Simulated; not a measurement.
# Ge4N4O2, PBEsol: a self-consistent calculation at fixed positions

Program: an electronic-structure code (development build), plane waves with its own PAW datasets. The cell is strained, with displaced atoms. It was generated, and needn't be a real material.

## Input

Lengths are in Å, energies in eV and positions fractional. Keys for the starting density, mixing and convergence are left out.

```yaml
crystal:
  lattice:
    - [4.62008, 2.882434, -0.112385]
    - [4.594795, -2.841479, -0.012815]
    - [0.0686, 0.088369, -5.254494]
  atoms:
    - { symbol: Ge, position: [0.353199, 0.016669, 0.703045] }
    - { symbol: Ge, position: [0.678133, 0.000949, 0.183399] }
    - { symbol: Ge, position: [0.968511, 0.68808, 0.670375] }
    - { symbol: Ge, position: [0.01164, 0.316685, 0.132494] }
    - { symbol: "N", position: [0.329596, 0.041714, 0.328123] }
    - { symbol: "N", position: [0.675055, 0.947033, 0.856969] }
    - { symbol: "N", position: [0.897919, 0.656836, 0.311092] }
    - { symbol: "N", position: [0.046006, 0.345997, 0.862023] }
    - { symbol: O, position: [0.257496, 0.696351, 0.769686] }
    - { symbol: O, position: [0.719791, 0.236275, 0.26491] }
kpoints:
  mp_grid: { grid: [4, 4, 4], shift: [0.0, 0.0, 0.0] }
magnetization:
  spin_polarized: false
scf:
  occupations: { method: fermi_dirac }
  lower_state_search: "off"
hamiltonian:
  pseudopotentials: { kind: paw }
  xc: pbesol
basis:
  ecutwfc: 420
```

## Result

- Free energy: -19643.3581 eV per cell, -1964.3358 eV per atom (its zero depends on the PAW datasets)
- Energy extrapolated to zero smearing: -19643.3580 eV per cell
- Valence electrons: 88
- k-points at the start of the run: 36
- Spin: not polarised

Electrons near each atom are the smooth valence density's integral over a sphere (radii in Å: Ge 1.40, N 1.02, O 0.95). The spheres may overlap, only waves up to 11 Å⁻¹ are summed, and the values aren't ionic charges.

| Atom | Electrons |
|---|---|
| Ge 1 | 13.50 |
| Ge 2 | 15.94 |
| Ge 3 | 14.23 |
| Ge 4 | 15.01 |
| N 5 | 4.82 |
| N 6 | 5.19 |
| N 7 | 4.97 |
| N 8 | 5.53 |
| O 9 | 5.70 |
| O 10 | 6.07 |

Long-wave Fourier components of the smooth valence density, as the integral over the cell of the density times exp(-iG·r), in electrons:

| h k l | d, Å | Re | Im |
|---|---|---|---|
| 0 0 1 | 5.251 | 5.70 | 0.79 |
| 1 0 0 | 4.878 | 13.2 | 3.96 |
| 0 1 0 | 4.843 | 16.0 | -1.06 |
| 1 1 0 | 4.606 | -27.6 | 3.03 |
| 1 0 1 | 3.653 | 24.4 | 6.24 |
| 0 1 -1 | 3.587 | 20.1 | -9.58 |
| 0 1 1 | 3.534 | -20.2 | -13.7 |
| 1 1 1 | 3.509 | -1.37 | -6.08 |
| 1 0 -1 | 3.500 | -17.6 | 5.35 |
| 1 1 -1 | 3.418 | -1.17 | -0.36 |
| 1 -1 0 | 2.861 | -24.3 | 1.26 |
| 2 1 0 | 2.715 | -27.2 | -1.92 |
| 1 2 0 | 2.696 | -27.2 | 1.21 |
| 0 0 2 | 2.625 | -32.0 | -15.0 |

This state isn't known to be the ground state.
